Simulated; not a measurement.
# Sb2Hf2Se2S, r2SCAN: a self-consistent calculation at fixed positions

Program: an electronic-structure code (development build), plane waves with its own PAW datasets. The cell is a crystal's, with a point defect. It was generated, and needn't be a real material.

## Input

Lengths are in Å, energies in eV and positions fractional. Keys for the starting density, mixing and convergence are left out.

```yaml
crystal:
  lattice:
    - [3.953713, -0.085935, -0.023139]
    - [-0.085935, 4.0651, 0.025568]
    - [-0.050892, 0.056235, 8.589681]
  atoms:
    - { symbol: Sb, position: [0.001596, 0.989999, 0.992884] }
    - { symbol: Sb, position: [0.461621, 0.518488, 0.009768] }
    - { symbol: Hf, position: [0.009524, 0.462497, 0.266122] }
    - { symbol: Hf, position: [0.488363, 0.976574, 0.728675] }
    - { symbol: Se, position: [0.000758, 0.512359, 0.601838] }
    - { symbol: Se, position: [0.488207, 0.983795, 0.375976] }
    - { symbol: S, position: [0.076985, 0.067618, 0.493997] }
kpoints:
  mp_grid: { grid: [5, 5, 2], shift: [0.0, 0.0, 0.0] }
magnetization:
  spin_polarized: false
scf:
  occupations: { method: fermi_dirac, width: 0.1416 }
  lower_state_search: "off"
hamiltonian:
  pseudopotentials: { kind: paw }
  xc: r2scan
basis:
  ecutwfc: 500
```

## Result

- Free energy: -56323.0183 eV per cell, -8046.1455 eV per atom (its zero depends on the PAW datasets)
- Energy extrapolated to zero smearing: -56322.9023 eV per cell
- Valence electrons: 120
- k-points at the start of the run: 26
- Spin: not polarised

Electrons near each atom are the smooth valence density's integral over a sphere (radii in Å: Sb 1.40, Hf 1.40, Se 1.40, S 1.32). The spheres may overlap, only waves up to 11 Å⁻¹ are summed, and the values aren't ionic charges.

| Atom | Electrons |
|---|---|
| Sb 1 | 13.41 |
| Sb 2 | 13.41 |
| Hf 3 | 23.95 |
| Hf 4 | 23.86 |
| Se 5 | 15.50 |
| Se 6 | 15.62 |
| S 7 | 6.39 |

Long-wave Fourier components of the smooth valence density, as its integral over the cell times exp(-iG·r), in electrons:

| h k l | d, Å | Re | Im |
|---|---|---|---|
| 0 0 1 | 8.589 | -6.32 | -2.13 |
| 0 0 2 | 4.294 | -10.3 | -0.86 |
| 0 1 0 | 4.062 | 3.85 | 0.93 |
| 1 0 0 | 3.951 | 3.71 | -8.06 |
| 0 1 1 | 3.690 | -9.74 | 24.8 |
| 0 1 -1 | 3.655 | 4.50 | -21.4 |
| 1 0 -1 | 3.605 | -2.63 | 21.6 |
| 1 0 1 | 3.574 | -3.72 | -21.5 |
| 0 1 2 | 2.970 | 0.78 | 17.6 |
| 0 1 -2 | 2.933 | -1.97 | -12.9 |
| 1 0 -2 | 2.924 | 4.70 | 10.0 |
| 1 -1 0 | 2.895 | -35.1 | 8.01 |
| 1 0 2 | 2.891 | 5.46 | -12.1 |
| 0 0 3 | 2.863 | 36.8 | 2.21 |

This state isn't known to be the ground state.
